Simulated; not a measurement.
# Cu2Tb2Si2, PBE0: a self-consistent calculation at fixed positions

Program: an electronic-structure code (development build), plane waves with its own PAW datasets. The cell is a known structure type with other elements put in, at an estimated volume. It was generated, and needn't be a real material.

## Input

Lengths are in Å, energies in eV and positions fractional. Keys for the starting density, mixing and convergence are left out.

```yaml
crystal:
  lattice:
    - [4.148413, 0.0, 0.0]
    - [-2.074207, 3.592634, 0.0]
    - [0.0, 0.0, 7.450538]
  atoms:
    - { symbol: Cu, position: [0.3333, 0.6667, 0.25] }
    - { symbol: Cu, position: [0.6666, 0.3333, 0.75] }
    - { symbol: Tb, position: [0.0, 0.0, 0.0] }
    - { symbol: Tb, position: [0.0, 0.0, 0.5] }
    - { symbol: Si, position: [0.3333, 0.6667, 0.75] }
    - { symbol: Si, position: [0.6666, 0.3333, 0.25] }
kpoints:
  mp_grid: { grid: [3, 3, 1], shift: [0, 0, 0] }
magnetization:
  spin_polarized: false
scf:
  occupations: { method: fermi_dirac }
hamiltonian:
  pseudopotentials: { kind: paw }
  xc: pbe0
basis:
  ecutwfc: 420
```

## Result

The hybrid ran on the mesh above. Its free energy and density were then corrected to a 5×5×3 mesh, by adding the change that a PBE run showed between the two meshes.

- Free energy: -34399.0333 eV per cell, -5733.1722 eV per atom (its zero depends on the PAW datasets)
- Valence electrons: 84
- k-points at the start of the run: 4
- Spin: not polarised

Electrons near each atom are the smooth valence density's integral over a sphere (radii in Å: Cu 1.40, Tb 1.40, Si 1.40). The spheres may overlap, only waves up to 11 Å⁻¹ are summed, and the values aren't ionic charges.

| Atom | Electrons |
|---|---|
| Cu 1 | 18.83 |
| Cu 2 | 18.83 |
| Tb 3 | 16.72 |
| Tb 4 | 16.72 |
| Si 5 | 3.48 |
| Si 6 | 3.48 |

Long-wave Fourier components of the smooth valence density, as its integral over the cell times exp(-iG·r), in electrons:

| h k l | d, Å | Re | Im |
|---|---|---|---|
| 0 0 2 | 3.725 | -8.78 | 0.00 |
| 0 1 0 | 3.593 | 8.61 | 0.00 |
| 1 0 0 | 3.593 | 8.59 | -0.01 |
| 1 -1 0 | 3.593 | 8.59 | -0.01 |
| 0 1 1 | 3.236 | 23.8 | 0.00 |
| 0 1 -1 | 3.236 | -23.8 | 0.00 |
| 1 0 1 | 3.236 | -23.8 | -0.01 |
| 1 0 -1 | 3.236 | 23.8 | 0.01 |
| 1 -1 1 | 3.236 | 23.8 | 0.01 |
| 1 -1 -1 | 3.236 | -23.8 | -0.01 |
| 0 1 2 | 2.586 | 34.4 | 0.00 |
| 0 1 -2 | 2.586 | 34.4 | 0.00 |
| 1 0 2 | 2.586 | 34.3 | 0.00 |
| 1 0 -2 | 2.586 | 34.3 | 0.00 |

A later search on this cell and these settings reached a lower state, so the state above isn't the ground state.
